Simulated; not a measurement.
# I2O2Br2B, PBE: a self-consistent calculation at fixed positions

Program: an electronic-structure code (development build), plane waves with its own PAW datasets. The cell is a crystal's, with a point defect. It was generated, and needn't be a real material.

## Input

Lengths are in Å, energies in eV and positions fractional. Keys for the starting density, mixing and convergence are left out.

```yaml
crystal:
  lattice:
    - [4.017432, 0.039314, -0.028106]
    - [0.035061, 3.706374, -0.034398]
    - [-0.060038, -0.08239, 8.794195]
  atoms:
    - { symbol: I, position: [0.978415, 0.4898, 0.099173] }
    - { symbol: I, position: [0.491829, 0.968766, 0.8855] }
    - { symbol: O, position: [0.013352, 0.004071, 0.997719] }
    - { symbol: O, position: [0.508944, 0.468107, 0.018479] }
    - { symbol: Br, position: [0.009984, 0.985173, 0.328331] }
    - { symbol: Br, position: [0.512196, 0.504551, 0.673639] }
    - { symbol: B, position: [0.55428, 0.480217, 0.409121] }
kpoints:
  mp_grid: { grid: [5, 5, 2], shift: [0.0, 0.5, 0.5] }
magnetization:
  spin_polarized: false
scf:
  occupations: { method: fermi_dirac }
  lower_state_search: "off"
hamiltonian:
  pseudopotentials: { kind: paw }
  xc: pbe
basis:
  ecutwfc: 420
```

## Result

- Free energy: -21867.5710 eV per cell, -3123.9387 eV per atom (its zero depends on the PAW datasets)
- Energy extrapolated to zero smearing: -21867.5000 eV per cell
- Valence electrons: 63
- k-points at the start of the run: 25
- Spin: not polarised

Electrons near each atom are the smooth valence density's integral over a sphere (radii in Å: I 1.40, O 0.95, Br 1.40, B 1.15). The spheres may overlap, only waves up to 11 Å⁻¹ are summed, and the values aren't ionic charges.

| Atom | Electrons |
|---|---|
| I 1 | 15.44 |
| I 2 | 15.31 |
| O 3 | 5.78 |
| O 4 | 5.75 |
| Br 5 | 6.11 |
| Br 6 | 6.20 |
| B 7 | 2.07 |

Long-wave Fourier components of the smooth valence density, as its integral over the cell times exp(-iG·r), in electrons:

| h k l | d, Å | Re | Im |
|---|---|---|---|
| 0 0 1 | 8.792 | 27.9 | -0.81 |
| 0 0 2 | 4.396 | 11.5 | 1.47 |
| 1 0 0 | 4.017 | -1.77 | 1.50 |
| 0 1 0 | 3.705 | -1.65 | 0.72 |
| 1 0 -1 | 3.672 | 0.66 | 19.8 |
| 1 0 1 | 3.635 | 2.99 | -19.2 |
| 0 1 -1 | 3.437 | 2.44 | -8.97 |
| 0 1 1 | 3.392 | -1.28 | 8.85 |
| 1 0 -2 | 2.986 | -0.22 | 14.9 |
| 1 0 2 | 2.946 | 3.34 | -14.0 |
| 0 0 3 | 2.931 | 5.66 | -3.59 |
| 0 1 -2 | 2.859 | 0.68 | -23.9 |
| 0 1 2 | 2.808 | -4.53 | 21.4 |
| 1 1 0 | 2.750 | -4.17 | -4.34 |

This state isn't known to be the ground state.
